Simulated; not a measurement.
# La2Pd2K2O6, r2SCAN: a self-consistent calculation at fixed positions

Program: an electronic-structure code (development build), plane waves with its own PAW datasets. The cell is strained, with displaced atoms. It was generated, and needn't be a real material.

## Input

Lengths are in Å, energies in eV and positions fractional. Keys for the starting density, mixing and convergence are left out.

```yaml
crystal:
  lattice:
    - [0.010025, 4.048852, 0.016037]
    - [6.687341, -2.007537, -0.020704]
    - [2.0147, -0.023798, -7.151496]
  atoms:
    - { symbol: La, position: [0.705613, 0.323789, 0.927236] }
    - { symbol: La, position: [0.390665, 0.698159, 0.104491] }
    - { symbol: Pd, position: [0.974422, 0.9878, 0.237494] }
    - { symbol: Pd, position: [0.934017, 0.945138, 0.784928] }
    - { symbol: K, position: [0.379712, 0.742979, 0.582908] }
    - { symbol: K, position: [0.636267, 0.323934, 0.393593] }
    - { symbol: O, position: [0.834371, 0.659397, 0.858164] }
    - { symbol: O, position: [0.163437, 0.274614, 0.177486] }
    - { symbol: O, position: [0.510803, 0.974973, 0.817819] }
    - { symbol: O, position: [0.497997, 0.981226, 0.216559] }
    - { symbol: O, position: [0.144568, 0.281587, 0.713277] }
    - { symbol: O, position: [0.894472, 0.702384, 0.29106] }
kpoints:
  mp_grid: { grid: [5, 3, 3], shift: [0.5, 0.5, 0.5] }
magnetization:
  spin_polarized: false
scf:
  occupations: { method: fermi_dirac }
  lower_state_search: "off"
hamiltonian:
  pseudopotentials: { kind: paw }
  xc: r2scan
basis:
  ecutwfc: 500
```

## Result

- Free energy: -33004.2982 eV per cell, -2750.3582 eV per atom (its zero depends on the PAW datasets)
- Energy extrapolated to zero smearing: -33004.2972 eV per cell
- Valence electrons: 112
- k-points at the start of the run: 23
- Spin: not polarised

Electrons near each atom are the smooth valence density's integral over a sphere (radii in Å: La 1.40, Pd 1.40, K 1.40, O 0.95). The spheres may overlap, only waves up to 11 Å⁻¹ are summed, and the values aren't ionic charges.

| Atom | Electrons |
|---|---|
| La 1 | 8.24 |
| La 2 | 8.32 |
| Pd 3 | 18.16 |
| Pd 4 | 17.97 |
| K 5 | 7.91 |
| K 6 | 7.93 |
| O 7 | 5.81 |
| O 8 | 5.74 |
| O 9 | 5.77 |
| O 10 | 5.76 |
| O 11 | 5.57 |
| O 12 | 5.78 |

Long-wave Fourier components of the smooth valence density, as its integral over the cell times exp(-iG·r), in electrons:

| h k l | d, Å | Re | Im |
|---|---|---|---|
| 0 0 1 | 7.147 | 13.8 | -3.84 |
| 0 1 0 | 6.438 | 25.6 | 8.42 |
| 0 1 1 | 5.605 | 1.83 | -0.21 |
| 0 1 -1 | 4.242 | 6.71 | 1.44 |
| 1 0 0 | 3.870 | 13.7 | 9.38 |
| 1 -1 0 | 3.855 | 16.0 | 2.12 |
| 0 0 2 | 3.574 | -36.4 | 6.03 |
| 0 1 2 | 3.565 | -26.9 | -3.46 |
| 1 -1 -1 | 3.527 | 6.06 | 2.00 |
| 1 0 1 | 3.514 | 0.48 | 4.23 |
| 1 0 -1 | 3.302 | 6.56 | 4.00 |
| 0 2 1 | 3.291 | 0.30 | -1.88 |
| 1 -1 1 | 3.273 | -0.32 | -0.21 |
| 0 2 0 | 3.219 | 0.69 | 13.3 |

This state isn't known to be the ground state.
